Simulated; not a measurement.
# Co2B6V2O3Rh3, r2SCAN: a self-consistent calculation at fixed positions

Program: an electronic-structure code (development build), plane waves with its own PAW datasets. The cell is a stack of two films. It was generated, and needn't be a real material.

## Input

Lengths are in Å, energies in eV and positions fractional. Keys for the starting density, mixing and convergence are left out.

```yaml
crystal:
  lattice:
    - [2.821846, -0.002454, -0.001089]
    - [0.002479, -2.864861, -0.001874]
    - [-0.006873, 0.011703, 17.894752]
  atoms:
    - { symbol: Co, position: [0.955279, 0.843094, 0.31481] }
    - { symbol: Co, position: [0.494852, 0.338074, 0.215099] }
    - { symbol: B, position: [0.964635, 0.332272, 0.37009] }
    - { symbol: B, position: [0.473272, 0.859552, 0.164422] }
    - { symbol: V, position: [0.974455, 0.333068, 0.076537] }
    - { symbol: V, position: [0.479572, 0.834036, 0.454716] }
    - { symbol: B, position: [0.976969, 0.83216, 0.184323] }
    - { symbol: B, position: [0.464956, 0.351986, 0.347089] }
    - { symbol: B, position: [0.991837, 0.333378, 0.505597] }
    - { symbol: B, position: [0.448718, 0.84946, 0.025366] }
    - { symbol: O, position: [0.86087, 0.421535, 0.659163] }
    - { symbol: O, position: [0.833615, 0.442717, 0.796563] }
    - { symbol: O, position: [0.824147, 0.431382, 0.930526] }
    - { symbol: Rh, position: [0.353081, 0.909193, 0.585916] }
    - { symbol: Rh, position: [0.353172, 0.9295, 0.729257] }
    - { symbol: Rh, position: [0.339342, 0.912522, 0.863986] }
kpoints:
  mp_grid: { grid: [6, 6, 1], shift: [0.5, 0.5, 0.5] }
magnetization:
  spin_polarized: false
scf:
  occupations: { method: fermi_dirac }
  lower_state_search: "off"
hamiltonian:
  pseudopotentials: { kind: paw }
  xc: r2scan
basis:
  ecutwfc: 500
```

## Result

- Free energy: -37973.8425 eV per cell, -2373.3652 eV per atom (its zero depends on the PAW datasets)
- Energy extrapolated to zero smearing: -37973.6554 eV per cell
- Valence electrons: 147
- k-points at the start of the run: 18
- Spin: not polarised

Electrons near each atom are the smooth valence density's integral over a sphere (radii in Å: Co 1.39, B 1.15, V 1.40, O 0.95, Rh 1.40). The spheres may overlap, only waves up to 11 Å⁻¹ are summed, and the values aren't ionic charges.

| Atom | Electrons |
|---|---|
| Co 1 | 18.11 |
| Co 2 | 18.25 |
| B 3 | 4.53 |
| B 4 | 4.78 |
| V 5 | 12.57 |
| V 6 | 12.80 |
| B 7 | 4.04 |
| B 8 | 3.99 |
| B 9 | 2.96 |
| B 10 | 2.61 |
| O 11 | 5.54 |
| O 12 | 5.57 |
| O 13 | 5.46 |
| Rh 14 | 16.42 |
| Rh 15 | 16.26 |
| Rh 16 | 16.14 |

Long-wave Fourier components of the smooth valence density, as its integral over the cell times exp(-iG·r), in electrons:

| h k l | d, Å | Re | Im |
|---|---|---|---|
| 0 0 1 | 17.895 | -6.65 | -0.46 |
| 0 0 2 | 8.947 | -21.2 | 1.31 |
| 0 0 3 | 5.965 | -5.15 | 7.26 |
| 0 0 4 | 4.474 | -3.08 | -6.94 |
| 0 0 5 | 3.579 | -6.55 | -7.07 |
| 0 0 6 | 2.982 | -9.02 | -10.9 |
| 0 1 0 | 2.865 | 15.6 | 9.60 |
| 0 1 -1 | 2.829 | -5.11 | -29.3 |
| 0 1 1 | 2.828 | -22.9 | -5.48 |
| 1 0 0 | 2.822 | -11.3 | -11.2 |
| 1 0 -1 | 2.788 | -5.72 | 13.2 |
| 1 0 1 | 2.787 | 21.5 | -2.84 |
| 0 1 -2 | 2.729 | 14.0 | -5.23 |
| 0 1 2 | 2.727 | -17.5 | 8.95 |

This state isn't known to be the ground state.
